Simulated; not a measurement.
# Ge2Fe2Dy, LDA with spin-orbit coupling: a self-consistent calculation at fixed positions

Program: an electronic-structure code (development build), plane waves with its own PAW datasets. The cell is strained, with displaced atoms. It was generated, and needn't be a real material.

## Input

Lengths are in Å, energies in eV and positions fractional. Keys for the starting density, mixing and convergence are left out.

```yaml
crystal:
  lattice:
    - [-0.039354, 4.0852, 0.020905]
    - [4.026636, -0.039354, 0.017411]
    - [1.970653, 1.995322, -5.255098]
  atoms:
    - { symbol: Ge, position: [0.379774, 0.388441, 0.221188] }
    - { symbol: Ge, position: [0.711912, 0.634181, 0.734846] }
    - { symbol: Fe, position: [0.802702, 0.252459, 0.460366], spin: 4, spin_axis: [0.33084, 0.33498, -0.88223] }
    - { symbol: Fe, position: [0.252868, 0.802706, 0.458013], spin: -4, spin_axis: [0.33084, 0.33498, -0.88223] }
    - { symbol: Dy, position: [0.049573, 0.037481, 0.977196], spin: 5, spin_axis: [0.33084, 0.33498, -0.88223] }
kpoints:
  mp_grid: { grid: [5, 5, 4], shift: [0.5, 0.0, 0.5] }
magnetization:
  noncollinear: true
  spin_orbit: true
scf:
  occupations: { method: fermi_dirac }
hamiltonian:
  pseudopotentials: { kind: paw_fr }
  xc: lda
basis:
  ecutwfc: 420
```

## Result

- Free energy: -27675.6319 eV per cell, -5535.1264 eV per atom (its zero depends on the PAW datasets)
- Energy extrapolated to zero smearing: -27675.4303 eV per cell
- Valence electrons: 80
- k-points at the start of the run: 100
- Spin: spinor wavefunctions
- Total spin moment of the cell: about (0.1, 0.7, -7.0) μB

Electrons near each atom are the smooth valence density's integral over a sphere (radii in Å: Ge 1.40, Fe 1.40, Dy 1.40). The spheres may overlap, only waves up to 11 Å⁻¹ are summed, and the values aren't ionic charges. The spin moments are the program's own, under a smooth weight round each atom that overlaps its neighbours', so an atom can show some of a neighbour's spin and they needn't add up to the total.

| Atom | Electrons | Spin moment (x, y, z), μB |
|---|---|---|
| Ge 1 | 13.44 | 0.00, 0.00, 0.01 |
| Ge 2 | 13.32 | 0.00, 0.00, 0.02 |
| Fe 3 | 15.79 | 0.00, 0.08, -1.36 |
| Fe 4 | 15.88 | -0.03, 0.08, -1.12 |
| Dy 5 | 17.78 | 0.15, 0.48, -4.38 |

Long-wave Fourier components of the smooth valence density, as its integral over the cell times exp(-iG·r), in electrons:

| h k l | d, Å | Re | Im |
|---|---|---|---|
| 0 0 1 | 5.274 | -9.98 | -4.71 |
| 1 0 0 | 3.822 | 7.35 | -2.08 |
| 1 0 1 | 3.796 | -8.97 | 0.10 |
| 0 1 0 | 3.772 | 2.55 | -2.98 |
| 0 1 1 | 3.750 | -5.21 | -2.74 |
| 1 -1 0 | 2.896 | 8.72 | -4.86 |
| 1 1 1 | 2.840 | 6.53 | -6.66 |
| 1 0 -1 | 2.679 | 21.3 | -10.0 |
| 0 1 -1 | 2.660 | 19.2 | -5.26 |
| 1 0 2 | 2.651 | 22.5 | 0.82 |
| 0 0 2 | 2.637 | 12.0 | 8.65 |
| 0 1 2 | 2.637 | 25.7 | 3.98 |
| 1 -1 -1 | 2.539 | 25.9 | -5.97 |
| 1 -1 1 | 2.537 | 35.1 | 5.24 |

This state isn't known to be the ground state. An open f shell has many self-consistent states, and a run often ends in a higher one.
